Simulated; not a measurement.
# NdBi2O4Cl, PBE: a self-consistent calculation at fixed positions

Program: an electronic-structure code (development build), plane waves with its own PAW datasets. The cell is strained, with displaced atoms. It was generated, and needn't be a real material.

## Input

Lengths are in Å, energies in eV and positions fractional. Keys for the starting density, mixing and convergence are left out.

```yaml
crystal:
  lattice:
    - [3.800757, -0.018364, 0.008986]
    - [-0.018364, 3.866928, 0.013058]
    - [0.020667, 0.030033, 8.777191]
  atoms:
    - { symbol: Nd, position: [0.00815, 0.98718, 0.00116] }
    - { symbol: Bi, position: [0.506893, 0.537281, 0.723975] }
    - { symbol: Bi, position: [0.525134, 0.478006, 0.292598] }
    - { symbol: O, position: [0.51019, 0.023474, 0.820126] }
    - { symbol: O, position: [0.988054, 0.493078, 0.853822] }
    - { symbol: O, position: [0.514371, 0.994798, 0.151207] }
    - { symbol: O, position: [0.001655, 0.502567, 0.178364] }
    - { symbol: Cl, position: [0.956878, 0.98438, 0.487161] }
kpoints:
  mp_grid: { grid: [5, 5, 2], shift: [0.5, 0.5, 0.5] }
magnetization:
  spin_polarized: false
scf:
  occupations: { method: fermi_dirac }
  lower_state_search: "off"
hamiltonian:
  pseudopotentials: { kind: paw }
  xc: pbe
total_charge: -2
basis:
  ecutwfc: 420
```

## Result

- Free energy: -35449.7950 eV per cell, -4431.2244 eV per atom (its zero depends on the PAW datasets)
- Energy extrapolated to zero smearing: -35449.4806 eV per cell
- Valence electrons: 77
- k-points at the start of the run: 25
- Spin: not polarised

Electrons near each atom are the smooth valence density's integral over a sphere (radii in Å: Nd 1.40, Bi 1.40, O 0.95, Cl 1.28). The spheres may overlap, only waves up to 11 Å⁻¹ are summed, and the values aren't ionic charges.

| Atom | Electrons |
|---|---|
| Nd 1 | 11.91 |
| Bi 2 | 13.17 |
| Bi 3 | 13.06 |
| O 4 | 5.82 |
| O 5 | 5.79 |
| O 6 | 5.76 |
| O 7 | 5.80 |
| Cl 8 | 6.32 |

Long-wave Fourier components of the smooth valence density, as its integral over the cell times exp(-iG·r), in electrons:

| h k l | d, Å | Re | Im |
|---|---|---|---|
| 0 0 1 | 8.777 | 12.3 | -0.40 |
| 0 0 2 | 4.388 | -14.4 | 2.71 |
| 0 1 0 | 3.867 | -6.15 | 1.37 |
| 1 0 0 | 3.801 | -6.39 | 3.81 |
| 0 1 1 | 3.547 | 5.25 | 0.34 |
| 0 1 -1 | 3.530 | 9.68 | -0.53 |
| 1 0 1 | 3.494 | 8.72 | -3.07 |
| 1 0 -1 | 3.482 | 7.09 | 0.30 |
| 0 0 3 | 2.926 | -4.76 | -2.10 |
| 0 1 2 | 2.911 | 24.8 | -2.12 |
| 0 1 -2 | 2.891 | 20.7 | 3.01 |
| 1 0 2 | 2.880 | 22.4 | -0.54 |
| 1 0 -2 | 2.866 | 23.9 | -1.67 |
| 1 -1 0 | 2.724 | 5.66 | -0.92 |

This state isn't known to be the ground state.
